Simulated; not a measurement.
# Au4Tm2In2, r2SCAN: a self-consistent calculation at fixed positions

Program: an electronic-structure code (development build), plane waves with its own PAW datasets. The cell is disordered. It was generated, and needn't be a real material.

## Input

Lengths are in Å, energies in eV and positions fractional. Keys for the starting density, mixing and convergence are left out.

```yaml
crystal:
  lattice:
    - [5.902738, 0.553103, 0.447508]
    - [1.203097, 6.018706, -2.456481]
    - [0.430834, 0.158682, 4.829218]
  atoms:
    - { symbol: Au, position: [0.977606, 0.950764, 0.306472] }
    - { symbol: Au, position: [0.769414, 0.369678, 0.670537] }
    - { symbol: Au, position: [0.173162, 0.148099, 0.002221] }
    - { symbol: Au, position: [0.090796, 0.595871, 0.810874] }
    - { symbol: Tm, position: [0.694297, 0.981919, 0.875974] }
    - { symbol: Tm, position: [0.459985, 0.5162, 0.278078] }
    - { symbol: In, position: [0.367494, 0.157259, 0.483668] }
    - { symbol: In, position: [0.931539, 0.570711, 0.3308] }
kpoints:
  mp_grid: { grid: [3, 3, 4], shift: [0.0, 0.5, 0.5] }
magnetization:
  spin_polarized: false
scf:
  occupations: { method: fermi_dirac, width: 0.0105 }
  lower_state_search: standard
hamiltonian:
  pseudopotentials: { kind: paw }
  xc: r2scan
basis:
  ecutwfc: 500
```

## Result

- Free energy: -89723.1650 eV per cell, -11215.3956 eV per atom (its zero depends on the PAW datasets)
- Energy extrapolated to zero smearing: -89723.1564 eV per cell
- Valence electrons: 148
- k-points at the start of the run: 18
- Spin: not polarised

Electrons near each atom are the smooth valence density's integral over a sphere (radii in Å: Au 1.40, Tm 1.40, In 1.40). The spheres may overlap, only waves up to 11 Å⁻¹ are summed, and the values aren't ionic charges.

| Atom | Electrons |
|---|---|
| Au 1 | 18.14 |
| Au 2 | 18.02 |
| Au 3 | 18.07 |
| Au 4 | 18.14 |
| Tm 5 | 20.99 |
| Tm 6 | 20.94 |
| In 7 | 11.65 |
| In 8 | 11.90 |

Long-wave Fourier components of the smooth valence density, as the integral over the cell of the density times exp(-iG·r), in electrons:

| h k l | d, Å | Re | Im |
|---|---|---|---|
| 0 1 0 | 5.942 | -3.21 | -11.1 |
| 1 0 0 | 5.570 | 15.7 | 5.61 |
| 1 1 0 | 4.897 | 1.35 | 17.2 |
| 0 1 -1 | 4.449 | 10.8 | -2.52 |
| 0 0 1 | 4.426 | 3.69 | -1.94 |
| 1 0 1 | 4.022 | -11.1 | 0.14 |
| 1 -1 0 | 3.548 | 11.0 | -5.11 |
| 1 -1 1 | 3.532 | -3.72 | -23.8 |
| 1 1 -1 | 3.423 | -6.49 | 26.1 |
| 1 1 1 | 3.160 | -16.0 | -16.5 |
| 1 0 -1 | 3.090 | 20.3 | -9.14 |
| 0 2 -1 | 3.062 | 9.50 | 3.54 |
| 1 2 0 | 3.046 | -38.3 | 11.2 |
| 0 1 1 | 3.040 | 23.7 | 6.94 |

This state isn't known to be the ground state. Spin polarisation was switched off, and a magnetic state may lie much lower.
